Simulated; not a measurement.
# Be4Te4, a composed functional: a self-consistent calculation at fixed positions

Program: an electronic-structure code (development build), plane waves with its own PAW datasets. The cell is strained, with displaced atoms. It was generated, and needn't be a real material.

## Input

Lengths are in Å, energies in eV and positions fractional. Keys for the starting density, mixing and convergence are left out.

```yaml
crystal:
  lattice:
    - [-5.32596, -0.083112, -0.11191]
    - [0.11191, -0.063788, 5.395678]
    - [2.802048, 5.363286, 2.690006]
  atoms:
    - { symbol: Be, position: [0.012343, 0.992181, 0.012247] }
    - { symbol: Be, position: [0.501499, 0.521871, 0.984874] }
    - { symbol: Be, position: [0.722508, 0.742393, 0.490522] }
    - { symbol: Be, position: [0.269238, 0.257619, 0.48755] }
    - { symbol: Te, position: [0.882043, 0.112678, 0.245162] }
    - { symbol: Te, position: [0.35637, 0.637477, 0.244369] }
    - { symbol: Te, position: [0.651681, 0.876348, 0.743904] }
    - { symbol: Te, position: [0.136568, 0.378588, 0.746882] }
kpoints:
  mp_grid: { grid: [4, 4, 4], shift: [0.0, 0.5, 0.5] }
magnetization:
  spin_polarized: false
scf:
  occupations: { method: fermi_dirac, width: 0.1261 }
  lower_state_search: "off"
hamiltonian:
  pseudopotentials: { kind: paw }
  xc: { exchange: { b88: 0.54, pbe: 0.46 }, correlation: pbe }
basis:
  ecutwfc: 420
```

## Result

- Free energy: -28338.9759 eV per cell, -3542.3720 eV per atom (its zero depends on the PAW datasets)
- Energy extrapolated to zero smearing: -28338.9758 eV per cell
- Valence electrons: 72
- k-points at the start of the run: 32
- Spin: not polarised

Electrons near each atom are the smooth valence density's integral over a sphere (radii in Å: Be 1.31, Te 1.40). The spheres may overlap, only waves up to 11 Å⁻¹ are summed, and the values aren't ionic charges.

| Atom | Electrons |
|---|---|
| Be 1 | 2.53 |
| Be 2 | 2.18 |
| Be 3 | 2.42 |
| Be 4 | 2.28 |
| Te 5 | 14.39 |
| Te 6 | 14.54 |
| Te 7 | 14.46 |
| Te 8 | 14.38 |

Long-wave Fourier components of the smooth valence density, as its integral over the cell times exp(-iG·r), in electrons:

| h k l | d, Å | Re | Im |
|---|---|---|---|
| 0 0 1 | 5.351 | 0.10 | -0.14 |
| 0 1 0 | 4.863 | 1.19 | 1.75 |
| 1 0 -1 | 4.826 | 2.65 | 0.35 |
| 0 1 1 | 4.767 | 1.22 | -1.60 |
| 1 0 0 | 4.705 | 2.10 | -0.73 |
| 1 -1 -1 | 3.869 | 0.04 | -3.04 |
| 1 1 0 | 3.709 | 0.24 | 3.57 |
| 1 -1 -2 | 3.144 | -0.98 | -38.9 |
| 1 -1 0 | 3.127 | 4.04 | 38.8 |
| 1 1 -1 | 3.106 | 5.76 | 38.4 |
| 0 1 -1 | 3.009 | -0.94 | 1.26 |
| 1 0 -2 | 3.007 | -2.15 | 0.56 |
| 1 1 1 | 2.994 | 1.71 | -37.4 |
| 0 1 2 | 2.942 | -0.53 | -1.47 |

This state isn't known to be the ground state.
